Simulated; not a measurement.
# PdGd, a composed functional: a self-consistent calculation at fixed positions

Program: an electronic-structure code (development build), plane waves with its own PAW datasets. The cell is a known structure type with other elements put in, then strained and with its atoms displaced. It was generated, and needn't be a real material.

## Input

Lengths are in Å, energies in eV and positions fractional. Keys for the starting density, mixing and convergence are left out.

```yaml
crystal:
  lattice:
    - [3.468835, 0.002717, -0.00802]
    - [0.002717, 3.471419, -0.003528]
    - [-0.00802, -0.003528, 3.462333]
  atoms:
    - { symbol: Pd, position: [0.966601, 0.005893, 0.021572], spin: 1.0 }
    - { symbol: Gd, position: [0.447376, 0.477749, 0.494435], spin: -7.0 }
kpoints:
  mp_grid: { grid: [3, 3, 3], shift: [0, 0, 0] }
magnetization:
  spin_polarized: true
scf:
  occupations: { method: fermi_dirac }
hamiltonian:
  pseudopotentials: { kind: paw }
  xc:
    exchange: hjs_pbesol
    correlation: pbesol
    exx: { coeff: 0.192, omega: 0.203 }
basis:
  ecutwfc: 420
```

## Result

The hybrid ran on the mesh above. Its free energy and density were then corrected to a 5×5×5 mesh, by adding the change that a PBEsol run showed between the two meshes.

- Free energy: -16175.1227 eV per cell, -8087.5613 eV per atom (its zero depends on the PAW datasets)
- Valence electrons: 36
- k-points at the start of the run: 14
- Spin: collinear
- Total spin moment of the cell: about -7.3 μB

Electrons near each atom are the smooth valence density's integral over a sphere (radii in Å: Pd 1.40, Gd 1.40). The spheres may overlap, only waves up to 11 Å⁻¹ are summed, and the values aren't ionic charges. The spin moments are the program's own, from other spheres that don't overlap.

| Atom | Electrons | Spin moment, μB |
|---|---|---|
| Pd 1 | 17.42 | -0.15 |
| Gd 2 | 15.78 | -7.30 |

Long-wave Fourier components of the smooth valence density, as its integral over the cell times exp(-iG·r), in electrons:

| h k l | d, Å | Re | Im |
|---|---|---|---|
| 0 1 0 | 3.471 | 1.46 | -2.11 |
| 1 0 0 | 3.469 | 1.70 | -1.08 |
| 0 0 1 | 3.462 | 1.24 | -2.17 |
| 1 0 -1 | 2.456 | 17.2 | 5.75 |
| 1 1 0 | 2.456 | 17.1 | 5.51 |
| 0 1 -1 | 2.454 | 18.1 | 1.84 |
| 1 -1 0 | 2.452 | 17.7 | 3.97 |
| 0 1 1 | 2.449 | 17.8 | -0.19 |
| 1 0 1 | 2.445 | 17.5 | 3.73 |
| 1 1 -1 | 2.007 | 1.03 | -0.55 |
| 1 -1 -1 | 2.003 | 0.31 | 1.71 |
| 1 -1 1 | 1.999 | 0.88 | -0.66 |
| 1 1 1 | 1.999 | 1.56 | -2.90 |
| 0 2 0 | 1.736 | 10.6 | 0.94 |

This state isn't known to be the ground state.
